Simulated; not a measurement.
# TbSbBa2O6, PBE +U: a self-consistent calculation at fixed positions

Program: an electronic-structure code (development build), plane waves with its own PAW datasets. The cell is a known structure type with other elements put in, at an estimated volume. It was generated, and needn't be a real material.

## Input

Lengths are in Å, energies in eV and positions fractional. Keys for the starting density, mixing and convergence are left out.

```yaml
crystal:
  lattice:
    - [0.0, 4.26648064, 4.26648064]
    - [4.26648064, 0.0, 4.26648064]
    - [4.26648064, 4.26648064, 0.0]
  atoms:
    - { symbol: Tb, position: [0.0, 0.0, 0.0], spin: 6.0 }
    - { symbol: Sb, position: [0.5, 0.5, 0.5] }
    - { symbol: Ba, position: [0.25, 0.25, 0.25] }
    - { symbol: Ba, position: [0.75, 0.75, 0.75] }
    - { symbol: O, position: [0.732041367, 0.267958633, 0.267958633] }
    - { symbol: O, position: [0.267958633, 0.732041367, 0.732041367] }
    - { symbol: O, position: [0.267958633, 0.732041367, 0.267958633] }
    - { symbol: O, position: [0.732041367, 0.267958633, 0.732041367] }
    - { symbol: O, position: [0.267958633, 0.267958633, 0.732041367] }
    - { symbol: O, position: [0.732041367, 0.732041367, 0.267958633] }
kpoints:
  mp_grid: { grid: [4, 4, 4], shift: [0.0, 0.0, 0.0] }
magnetization:
  spin_polarized: true
scf:
  occupations: { method: fermi_dirac, width: 0.0215 }
hamiltonian:
  pseudopotentials: { kind: paw }
  xc: pbe
  hubbard:
    projectors: all-electron-ortho-atomic
    sites: [{ species: Tb, l: f, u_eff: 6.06 }]
basis:
  ecutwfc: 420
```

## Result

- Free energy: -31742.8734 eV per cell, -3174.2873 eV per atom (its zero depends on the PAW datasets)
- Energy extrapolated to zero smearing: -31742.8734 eV per cell
- Valence electrons: 90
- k-points at the start of the run: 8
- Spin: collinear
- Total spin moment of the cell: about 6.0 μB

Electrons near each atom are the smooth valence density's integral over a sphere (radii in Å: Tb 1.40, Sb 1.40, Ba 1.40, O 0.95). The spheres may overlap, only waves up to 11 Å⁻¹ are summed, and the values aren't ionic charges. The spin moments are the program's own, from other spheres that don't overlap.

| Atom | Electrons | Spin moment, μB |
|---|---|---|
| Tb 1 | 16.86 | 5.89 |
| Sb 2 | 14.04 | 0.00 |
| Ba 3 | 7.35 | 0.00 |
| Ba 4 | 7.35 | 0.00 |
| O 5 | 5.72 | 0.00 |
| O 6 | 5.72 | 0.00 |
| O 7 | 5.72 | 0.00 |
| O 8 | 5.72 | 0.00 |
| O 9 | 5.72 | 0.00 |
| O 10 | 5.72 | 0.00 |

Eigenvalues of the Hubbard occupation matrices (spin up; spin down):

- Tb 1 4f: 1.00 1.00 1.00 1.00 1.00 1.00 1.00; 0.01 0.01 0.01 0.02 0.02 0.02 1.00

Long-wave Fourier components of the smooth valence density, as its integral over the cell times exp(-iG·r), in electrons:

| h k l | d, Å | Re | Im |
|---|---|---|---|
| 0 0 1 | 4.926 | -0.25 | 0.00 |
| 0 1 0 | 4.926 | -0.25 | 0.00 |
| 1 0 0 | 4.926 | -0.25 | 0.00 |
| 1 1 1 | 4.926 | -0.25 | 0.00 |
| 0 1 1 | 4.266 | 24.9 | 0.00 |
| 1 0 1 | 4.266 | 24.9 | 0.00 |
| 1 1 0 | 4.266 | 24.9 | 0.00 |
| 0 1 -1 | 3.017 | 18.5 | 0.00 |
| 1 0 -1 | 3.017 | 18.5 | 0.00 |
| 1 1 2 | 3.017 | 18.5 | 0.00 |
| 1 2 1 | 3.017 | 18.5 | 0.00 |
| 1 -1 0 | 3.017 | 18.5 | 0.00 |
| 2 1 1 | 3.017 | 18.5 | 0.00 |
| 0 1 2 | 2.573 | 3.32 | 0.00 |

This state isn't known to be the ground state. An open f shell has many self-consistent states, and a run often ends in a higher one.
